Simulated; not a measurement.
# F2, r2SCAN: a self-consistent calculation at fixed positions

Program: an electronic-structure code (development build), plane waves with its own PAW datasets. The system is an isolated atom, molecule or cluster in a periodic box.

## Input

Lengths are in Å, energies in eV and positions fractional. Keys for the starting density, mixing and convergence are left out.

```yaml
crystal:
  lattice:
    - [11.416983, 0.0, 0.0]
    - [0.0, 10.781284, 0.0]
    - [0.0, 0.0, 11.282091]
  atoms:
    - { symbol: F, position: [0.433412979, 0.521715127, 0.543142897], spin: 1.0 }
    - { symbol: F, position: [0.566587021, 0.478284873, 0.456857103], spin: 1.0 }
kpoints:
  mp_grid: { grid: [1, 1, 1], shift: [0.0, 0.0, 0.0] }
magnetization:
  spin_polarized: true
scf:
  occupations: { method: gaussian, width: 0.0618 }
hamiltonian:
  pseudopotentials: { kind: paw }
  xc: r2scan
basis:
  ecutwfc: 500
```

## Result

- Free energy: -1612.3903 eV per cell, -806.1951 eV per atom (its zero depends on the PAW datasets)
- Energy extrapolated to zero smearing: -1612.3903 eV per cell
- Valence electrons: 14
- k-points at the start of the run: 1 (the crystal's symmetry wasn't imposed)
- Spin: collinear
- Total spin moment of the cell: about 0.0 μB

Electrons near each atom are the smooth valence density's integral over a sphere (radii in Å: F 0.96). The spheres may overlap, only waves up to 11 Å⁻¹ are summed, and the values aren't ionic charges. The spin moments are the program's own, from other spheres that don't overlap.

| Atom | Electrons | Spin moment, μB |
|---|---|---|
| F 1 | 6.29 | -0.64 |
| F 2 | 6.29 | 0.64 |

Long-wave Fourier components of the smooth valence density, as its integral over the cell times exp(-iG·r), in electrons:

| h k l | d, Å | Re | Im |
|---|---|---|---|
| 1 0 0 | 11.417 | -12.6 | 0.00 |
| 0 0 1 | 11.282 | -13.2 | 0.00 |
| 0 1 0 | 10.781 | -13.5 | 0.00 |
| 1 0 1 | 8.025 | 13.3 | 0.00 |
| 1 0 -1 | 8.025 | 10.4 | 0.00 |
| 1 1 0 | 7.839 | 12.9 | 0.00 |
| 1 -1 0 | 7.839 | 11.4 | 0.00 |
| 0 1 1 | 7.795 | 12.3 | 0.00 |
| 0 1 -1 | 7.795 | 13.2 | 0.00 |
| 1 1 1 | 6.437 | -13.1 | 0.00 |
| 1 1 -1 | 6.437 | -11.2 | 0.00 |
| 1 -1 1 | 6.437 | -12.6 | 0.00 |
| 1 -1 -1 | 6.437 | -8.93 | 0.00 |
| 2 0 0 | 5.708 | 8.71 | 0.00 |

This state isn't known to be the ground state.
